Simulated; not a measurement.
# TlCrCl4, PBE: a self-consistent calculation at fixed positions

Program: an electronic-structure code (development build), plane waves with its own PAW datasets. The cell is a known structure type with other elements put in, at an estimated volume. It was generated, and needn't be a real material.

## Input

Lengths are in Å, energies in eV and positions fractional. Keys for the starting density, mixing and convergence are left out.

```yaml
crystal:
  lattice:
    - [4.382878, 0.0, 0.0]
    - [0.0, 4.382878, 0.0]
    - [0.0, 0.0, 7.733776]
  atoms:
    - { symbol: Tl, position: [0.0, 0.0, 0.0] }
    - { symbol: Cr, position: [0.5, 0.5, 0.5] }
    - { symbol: Cl, position: [0.5, 0.0, 0.5] }
    - { symbol: Cl, position: [0.0, 0.5, 0.5] }
    - { symbol: Cl, position: [0.5, 0.5, 0.215] }
    - { symbol: Cl, position: [0.5, 0.5, 0.785] }
kpoints:
  mp_grid: { grid: [4, 4, 3], shift: [0.5, 0.5, 0.5] }
magnetization:
  spin_polarized: true
  magnetic_field: 4.07
scf:
  occupations: { method: fermi_dirac, width: 0.0262 }
hamiltonian:
  pseudopotentials: { kind: paw }
  xc: pbe
basis:
  ecutwfc: 420
```

## Result

- Free energy: -19144.7314 eV per cell, -3190.7886 eV per atom (its zero depends on the PAW datasets)
- Energy extrapolated to zero smearing: -19144.7314 eV per cell
- Valence electrons: 55
- k-points at the start of the run: 6
- Spin: collinear
- Total spin moment of the cell: about 3.0 μB

Electrons near each atom are the smooth valence density's integral over a sphere (radii in Å: Tl 1.40, Cr 1.40, Cl 1.28). The spheres may overlap, only waves up to 11 Å⁻¹ are summed, and the values aren't ionic charges. The spin moments are the program's own, from other spheres that don't overlap.

| Atom | Electrons | Spin moment, μB |
|---|---|---|
| Tl 1 | 11.07 | 0.01 |
| Cr 2 | 14.14 | 2.37 |
| Cl 3 | 6.42 | 0.05 |
| Cl 4 | 6.42 | 0.05 |
| Cl 5 | 6.28 | 0.01 |
| Cl 6 | 6.28 | 0.01 |

Long-wave Fourier components of the smooth valence density, as its integral over the cell times exp(-iG·r), in electrons:

| h k l | d, Å | Re | Im |
|---|---|---|---|
| 0 0 1 | 7.734 | -11.3 | 0.00 |
| 0 1 0 | 4.383 | -12.1 | 0.00 |
| 1 0 0 | 4.383 | -12.1 | 0.00 |
| 0 0 2 | 3.867 | 19.9 | 0.00 |
| 0 1 1 | 3.813 | 17.0 | 0.00 |
| 0 1 -1 | 3.813 | 17.0 | 0.00 |
| 1 0 1 | 3.813 | 17.0 | 0.00 |
| 1 0 -1 | 3.813 | 17.0 | 0.00 |
| 1 1 0 | 3.099 | 16.6 | 0.00 |
| 1 -1 0 | 3.099 | 16.6 | 0.00 |
| 0 1 2 | 2.900 | 3.73 | 0.00 |
| 0 1 -2 | 2.900 | 3.73 | 0.00 |
| 1 0 2 | 2.900 | 3.73 | 0.00 |
| 1 0 -2 | 2.900 | 3.73 | 0.00 |

This state isn't known to be the ground state.
